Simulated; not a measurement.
# F6CrCs2, PBE +U: a self-consistent calculation at fixed positions

Program: an electronic-structure code (development build), plane waves with its own PAW datasets. The cell is strained, with displaced atoms. It was generated, and needn't be a real material.

## Input

Lengths are in Å, energies in eV and positions fractional. Keys for the starting density, mixing and convergence are left out.

```yaml
crystal:
  lattice:
    - [0.041437, 4.474773, 4.452231]
    - [4.552864, 0.015741, 4.477927]
    - [4.50118, 4.448785, 0.067426]
  atoms:
    - { symbol: F, position: [0.819079, 0.179466, 0.219198] }
    - { symbol: F, position: [0.184879, 0.812857, 0.202117] }
    - { symbol: F, position: [0.208539, 0.783743, 0.856954] }
    - { symbol: F, position: [0.815362, 0.24077, 0.778153] }
    - { symbol: F, position: [0.172682, 0.205743, 0.813545] }
    - { symbol: F, position: [0.830458, 0.81482, 0.15355] }
    - { symbol: Cr, position: [0.991538, 0.977969, 0.048793] }
    - { symbol: Cs, position: [0.230739, 0.268856, 0.254902] }
    - { symbol: Cs, position: [0.70488, 0.746387, 0.761587] }
kpoints:
  mp_grid: { grid: [4, 4, 4], shift: [0.0, 0.0, 0.5] }
magnetization:
  spin_polarized: true
scf:
  occupations: { method: fermi_dirac }
hamiltonian:
  pseudopotentials: { kind: paw }
  xc: pbe
  hubbard:
    projectors: all-electron-ortho-atomic
    sites: [{ species: Cr, l: d, u_eff: 4.85 }]
basis:
  ecutwfc: 420
```

## Result

- Free energy: -19569.2140 eV per cell, -2174.3571 eV per atom (its zero depends on the PAW datasets)
- Energy extrapolated to zero smearing: -19569.2139 eV per cell
- Valence electrons: 74
- k-points at the start of the run: 32
- Spin: collinear
- Total spin moment of the cell: about 2.0 μB

Electrons near each atom are the smooth valence density's integral over a sphere (radii in Å: F 0.96, Cr 1.40, Cs 1.40). The spheres may overlap, only waves up to 11 Å⁻¹ are summed, and the values aren't ionic charges. The spin moments are the program's own, from other spheres that don't overlap.

| Atom | Electrons | Spin moment, μB |
|---|---|---|
| F 1 | 6.83 | 0.04 |
| F 2 | 6.95 | 0.02 |
| F 3 | 6.82 | 0.02 |
| F 4 | 6.71 | 0.00 |
| F 5 | 6.75 | -0.01 |
| F 6 | 7.04 | 0.02 |
| Cr 7 | 18.57 | 1.28 |
| Cs 8 | 6.70 | 0.00 |
| Cs 9 | 6.71 | 0.00 |

Eigenvalues of the Hubbard occupation matrices (spin up; spin down):

- Cr 7 3d: 0.28 0.33 0.35 0.97 0.97; 0.16 0.18 0.23 0.30 0.31

Long-wave Fourier components of the smooth valence density, as its integral over the cell times exp(-iG·r), in electrons:

| h k l | d, Å | Re | Im |
|---|---|---|---|
| 1 1 1 | 5.202 | 27.9 | -2.71 |
| 0 1 0 | 5.177 | 22.1 | 1.07 |
| 1 0 0 | 5.138 | 26.5 | -0.06 |
| 0 0 1 | 5.098 | 25.9 | -3.61 |
| 0 1 1 | 4.506 | 16.4 | -0.53 |
| 1 0 1 | 4.454 | 14.8 | -7.82 |
| 1 1 0 | 4.431 | 17.3 | -0.66 |
| 1 2 1 | 3.192 | 9.65 | -1.39 |
| 1 -1 0 | 3.171 | 9.29 | 1.74 |
| 1 1 2 | 3.164 | 10.6 | 1.64 |
| 2 1 1 | 3.156 | 11.3 | -1.30 |
| 1 0 -1 | 3.127 | 12.1 | 3.61 |
| 0 1 -1 | 3.126 | 8.29 | 11.5 |
| 1 2 2 | 2.726 | 4.37 | -0.05 |

This state isn't known to be the ground state.
